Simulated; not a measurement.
# Ti2Ni2, PBE: a self-consistent calculation at fixed positions

Program: an electronic-structure code (development build), plane waves with its own PAW datasets. The cell matches entry 9016342 of the Crystallography Open Database, at 0.964 times its volume per atom.

## Input

Lengths are in Å, energies in eV and positions fractional. Keys for the starting density, mixing and convergence are left out.

```yaml
crystal:
  lattice:
    - [2.85382236, 0.0, 0.0]
    - [-0.49251004, 4.05268653, 0.0]
    - [0.0, 0.0, 4.57506422]
  atoms:
    - { symbol: Ti, position: [0.564, 0.2942, 0.25], spin: 1, spin_axis: [-0.06312, -0.52561, -0.84838] }
    - { symbol: Ti, position: [0.436, 0.7058, 0.75], spin: 1, spin_axis: [0.94147, 0.32742, -0.08017] }
    - { symbol: Ni, position: [0.9669, 0.8229, 0.75], spin: 2, spin_axis: [-0.12656, 0.99196, -0.00296] }
    - { symbol: Ni, position: [0.0331, 0.1771, 0.25], spin: 2, spin_axis: [-0.69636, -0.68979, 0.19818] }
kpoints:
  mp_grid: { grid: [6, 5, 4], shift: [0.5, 0.5, 0.0] }
magnetization:
  noncollinear: true
  spin_orbit: false
scf:
  occupations: { method: gaussian, width: 0.1858 }
hamiltonian:
  pseudopotentials: { kind: paw }
  xc: pbe
basis:
  ecutwfc: 420
```

## Result

- Free energy: -16648.9833 eV per cell, -4162.2458 eV per atom (its zero depends on the PAW datasets)
- Energy extrapolated to zero smearing: -16648.9520 eV per cell
- Valence electrons: 60
- k-points at the start of the run: 90
- Spin: spinor wavefunctions, with every site's spin moment under 0.01 μB

Electrons near each atom are the smooth valence density's integral over a sphere (radii in Å: Ti 1.40, Ni 1.38). The spheres may overlap, only waves up to 11 Å⁻¹ are summed, and the values aren't ionic charges.

| Atom | Electrons |
|---|---|
| Ti 1 | 20.62 |
| Ti 2 | 20.62 |
| Ni 3 | 23.47 |
| Ni 4 | 23.47 |

Long-wave Fourier components of the smooth valence density, as its integral over the cell times exp(-iG·r), in electrons:

| h k l | d, Å | Re | Im |
|---|---|---|---|
| 0 1 0 | 4.053 | 8.56 | 0.00 |
| 0 1 1 | 3.034 | -39.0 | 0.00 |
| 0 1 -1 | 3.034 | 39.0 | 0.00 |
| 1 0 0 | 2.833 | 12.8 | 0.00 |
| 1 -1 0 | 2.466 | 13.5 | 0.00 |
| 1 0 1 | 2.409 | -0.18 | 0.00 |
| 1 0 -1 | 2.409 | 0.18 | 0.00 |
| 0 0 2 | 2.288 | -35.0 | 0.00 |
| 1 1 0 | 2.201 | 12.6 | 0.00 |
| 1 -1 1 | 2.171 | 6.82 | 0.00 |
| 1 -1 -1 | 2.171 | -6.82 | 0.00 |
| 0 2 0 | 2.026 | -22.0 | 0.00 |
| 0 1 2 | 1.992 | -6.51 | 0.00 |
| 0 1 -2 | 1.992 | -6.51 | 0.00 |

This state isn't known to be the ground state.
